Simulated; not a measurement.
# CdTe, a composed functional: a self-consistent calculation at fixed positions

Program: an electronic-structure code (development build), plane waves with its own PAW datasets. The cell matches entry 1010539 of the Crystallography Open Database, at 1.018 times its volume per atom.

## Input

Lengths are in Å, energies in eV and positions fractional. Keys for the starting density, mixing and convergence are left out.

```yaml
crystal:
  lattice:
    - [0.0, 3.224172, 3.224172]
    - [3.224172, 0.0, 3.224172]
    - [3.224172, 3.224172, 0.0]
  atoms:
    - { symbol: Cd, position: [0.0, 0.0, 0.0] }
    - { symbol: Te, position: [0.25, 0.25, 0.25] }
kpoints:
  mp_grid: { grid: [3, 3, 3], shift: [0, 0, 0] }
magnetization:
  spin_polarized: false
scf:
  occupations: { method: gaussian, width: 0.1957 }
hamiltonian:
  pseudopotentials: { kind: paw }
  xc: { preset: r2scan0, exx: 0.08 }
basis:
  ecutwfc: 500
```

## Result

The hybrid ran on the mesh above. Its free energy and density were then corrected to a 5×5×5 mesh, by adding the change that an r2SCAN run showed between the two meshes.

- Free energy: -15264.0599 eV per cell, -7632.0299 eV per atom (its zero depends on the PAW datasets)
- Valence electrons: 36
- k-points at the start of the run: 4
- Spin: not polarised

Electrons near each atom are the smooth valence density's integral over a sphere (radii in Å: Cd 1.40, Te 1.40). The spheres may overlap, only waves up to 11 Å⁻¹ are summed, and the values aren't ionic charges.

| Atom | Electrons |
|---|---|
| Cd 1 | 18.74 |
| Te 2 | 14.23 |

Long-wave Fourier components of the smooth valence density, as its integral over the cell times exp(-iG·r), in electrons:

| h k l | d, Å | Re | Im |
|---|---|---|---|
| 0 1 0 | 3.723 | 15.2 | -11.1 |
| 1 0 0 | 3.723 | 15.2 | -11.1 |
| 1 1 1 | 3.723 | 15.2 | 11.1 |
| 0 0 1 | 3.723 | 15.2 | -11.1 |
| 0 1 1 | 3.224 | 4.08 | 0.00 |
| 1 0 1 | 3.224 | 4.08 | 0.00 |
| 1 1 0 | 3.224 | 4.08 | 0.00 |
| 1 -1 0 | 2.280 | 17.8 | 0.00 |
| 0 1 -1 | 2.280 | 17.8 | 0.00 |
| 1 0 -1 | 2.280 | 17.8 | 0.00 |
| 1 1 2 | 2.280 | 17.8 | 0.00 |
| 1 2 1 | 2.280 | 17.8 | 0.00 |
| 2 1 1 | 2.280 | 17.8 | 0.00 |
| 1 -1 1 | 1.944 | 8.91 | -5.69 |

This state isn't known to be the ground state.
